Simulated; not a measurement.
# F2Ba2O2Mo, PBEsol with spin-orbit coupling: a self-consistent calculation at fixed positions

Program: an electronic-structure code (development build), plane waves with its own PAW datasets. The cell is a known structure type with other elements put in, then strained and with its atoms displaced. It was generated, and needn't be a real material.

## Input

Lengths are in Å, energies in eV and positions fractional. Keys for the starting density, mixing and convergence are left out.

```yaml
crystal:
  lattice:
    - [0.025298, 4.11816, -0.028419]
    - [4.116975, 0.025298, 0.010953]
    - [2.052555, 2.119941, -7.006374]
  atoms:
    - { symbol: F, position: [0.787122, 0.266373, 0.477131] }
    - { symbol: F, position: [0.24261, 0.730112, 0.508631] }
    - { symbol: Ba, position: [0.413444, 0.404963, 0.276711] }
    - { symbol: Ba, position: [0.655559, 0.632435, 0.719406] }
    - { symbol: O, position: [0.477234, 0.985324, 0.037992] }
    - { symbol: O, position: [0.002467, 0.531117, 0.967322] }
    - { symbol: Mo, position: [0.993357, 0.963018, 0.020159], spin: 2, spin_axis: [0.00614, 0.99996, -0.0069] }
kpoints:
  mp_grid: { grid: [5, 5, 3], shift: [0.0, 0.0, 0.0] }
magnetization:
  noncollinear: true
  spin_orbit: true
scf:
  occupations: { method: fermi_dirac }
hamiltonian:
  pseudopotentials: { kind: paw_fr }
  xc: pbesol
basis:
  ecutwfc: 420
```

## Result

- Free energy: -19362.8909 eV per cell, -2766.1273 eV per atom (its zero depends on the PAW datasets)
- Energy extrapolated to zero smearing: -19362.8390 eV per cell
- Valence electrons: 60
- k-points at the start of the run: 75
- Spin: spinor wavefunctions
- Total spin moment of the cell: about (-0.1, 0.7, -0.1) μB

Electrons near each atom are the smooth valence density's integral over a sphere (radii in Å: F 0.96, Ba 1.40, O 0.95, Mo 1.40). The spheres may overlap, only waves up to 11 Å⁻¹ are summed, and the values aren't ionic charges. The spin moments are the program's own, under a smooth weight round each atom that overlaps its neighbours', so an atom can show some of a neighbour's spin and they needn't add up to the total.

| Atom | Electrons | Spin moment (x, y, z), μB |
|---|---|---|
| F 1 | 6.71 | 0.00, 0.00, 0.00 |
| F 2 | 6.72 | 0.00, 0.00, 0.00 |
| Ba 3 | 7.51 | 0.00, 0.01, 0.00 |
| Ba 4 | 7.43 | 0.00, 0.00, 0.00 |
| O 5 | 5.66 | 0.00, 0.04, 0.00 |
| O 6 | 5.67 | -0.01, 0.08, -0.01 |
| Mo 7 | 12.85 | -0.04, 0.41, -0.03 |

Long-wave Fourier components of the smooth valence density, as its integral over the cell times exp(-iG·r), in electrons:

| h k l | d, Å | Re | Im |
|---|---|---|---|
| 0 0 1 | 6.997 | 7.09 | -2.41 |
| 1 0 1 | 3.965 | 3.50 | 1.87 |
| 0 1 0 | 3.955 | 0.28 | 4.63 |
| 0 1 1 | 3.943 | 4.53 | 0.83 |
| 1 0 0 | 3.936 | 4.07 | 1.02 |
| 0 0 2 | 3.498 | 20.3 | -1.59 |
| 1 0 2 | 3.108 | 13.6 | 0.34 |
| 0 1 -1 | 3.095 | 15.4 | 5.20 |
| 0 1 2 | 3.078 | 15.4 | -3.33 |
| 1 0 -1 | 3.066 | 10.9 | -2.34 |
| 1 1 1 | 2.929 | -5.97 | -0.41 |
| 1 -1 0 | 2.893 | -5.60 | -1.99 |
| 1 1 2 | 2.708 | 6.90 | 1.16 |
| 1 1 0 | 2.696 | 9.03 | 0.80 |

This state isn't known to be the ground state.
